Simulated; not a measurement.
# Mn2Fe4O8, r2SCAN: a self-consistent calculation at fixed positions

Program: an electronic-structure code (development build), plane waves with its own PAW datasets. The cell matches entry 1010131 of the Crystallography Open Database, at 1.048 times its volume per atom.

## Input

Lengths are in Å, energies in eV and positions fractional. Keys for the starting density, mixing and convergence are left out.

```yaml
crystal:
  lattice:
    - [0.0, 4.324457, 4.324457]
    - [4.324457, 0.0, 4.324457]
    - [4.324457, 4.324457, 0.0]
  atoms:
    - { symbol: Mn, position: [0.0, 0.0, 0.0] }
    - { symbol: Mn, position: [0.25, 0.25, 0.25] }
    - { symbol: Fe, position: [0.625, 0.625, 0.625] }
    - { symbol: Fe, position: [0.125, 0.625, 0.625] }
    - { symbol: Fe, position: [0.625, 0.625, 0.125] }
    - { symbol: Fe, position: [0.625, 0.125, 0.625] }
    - { symbol: O, position: [0.375, 0.375, 0.375] }
    - { symbol: O, position: [0.375, 0.875, 0.875] }
    - { symbol: O, position: [0.375, 0.375, 0.875] }
    - { symbol: O, position: [0.875, 0.375, 0.875] }
    - { symbol: O, position: [0.875, 0.375, 0.375] }
    - { symbol: O, position: [0.875, 0.875, 0.875] }
    - { symbol: O, position: [0.375, 0.875, 0.375] }
    - { symbol: O, position: [0.875, 0.875, 0.375] }
kpoints:
  mp_grid: { grid: [4, 4, 4], shift: [0.0, 0.0, 0.0] }
magnetization:
  spin_polarized: false
scf:
  occupations: { method: fermi_dirac }
  lower_state_search: "off"
hamiltonian:
  pseudopotentials: { kind: paw }
  xc: r2scan
basis:
  ecutwfc: 500
```

## Result

- Free energy: -30290.6974 eV per cell, -2163.6212 eV per atom (its zero depends on the PAW datasets)
- Energy extrapolated to zero smearing: -30290.4552 eV per cell
- Valence electrons: 142
- k-points at the start of the run: 8
- Spin: not polarised

Electrons near each atom are the smooth valence density's integral over a sphere (radii in Å: Mn 1.40, Fe 1.40, O 0.95). The spheres may overlap, only waves up to 11 Å⁻¹ are summed, and the values aren't ionic charges.

| Atom | Electrons |
|---|---|
| Mn 1 | 15.26 |
| Mn 2 | 15.26 |
| Fe 3 | 15.39 |
| Fe 4 | 15.39 |
| Fe 5 | 15.39 |
| Fe 6 | 15.39 |
| O 7 | 5.64 |
| O 8 | 5.64 |
| O 9 | 5.64 |
| O 10 | 5.64 |
| O 11 | 5.64 |
| O 12 | 5.64 |
| O 13 | 5.64 |
| O 14 | 5.64 |

Long-wave Fourier components of the smooth valence density, as its integral over the cell times exp(-iG·r), in electrons:

| h k l | d, Å | Re | Im |
|---|---|---|---|
| 0 0 1 | 4.994 | -6.85 | 6.85 |
| 0 1 0 | 4.994 | -6.85 | 6.85 |
| 1 0 0 | 4.994 | -6.85 | 6.85 |
| 1 1 1 | 4.994 | -6.85 | -6.85 |
| 1 2 1 | 3.058 | 20.6 | 0.00 |
| 2 1 1 | 3.058 | 20.6 | 0.00 |
| 0 1 -1 | 3.058 | 20.6 | 0.00 |
| 1 0 -1 | 3.058 | 20.6 | 0.00 |
| 1 1 2 | 3.058 | 20.6 | 0.00 |
| 1 -1 0 | 3.058 | 20.6 | 0.00 |
| 0 1 2 | 2.608 | 24.2 | 24.2 |
| 0 2 1 | 2.608 | 24.2 | 24.2 |
| 1 0 2 | 2.608 | 24.2 | 24.2 |
| 1 1 -1 | 2.608 | 24.2 | -24.2 |

This state isn't known to be the ground state.
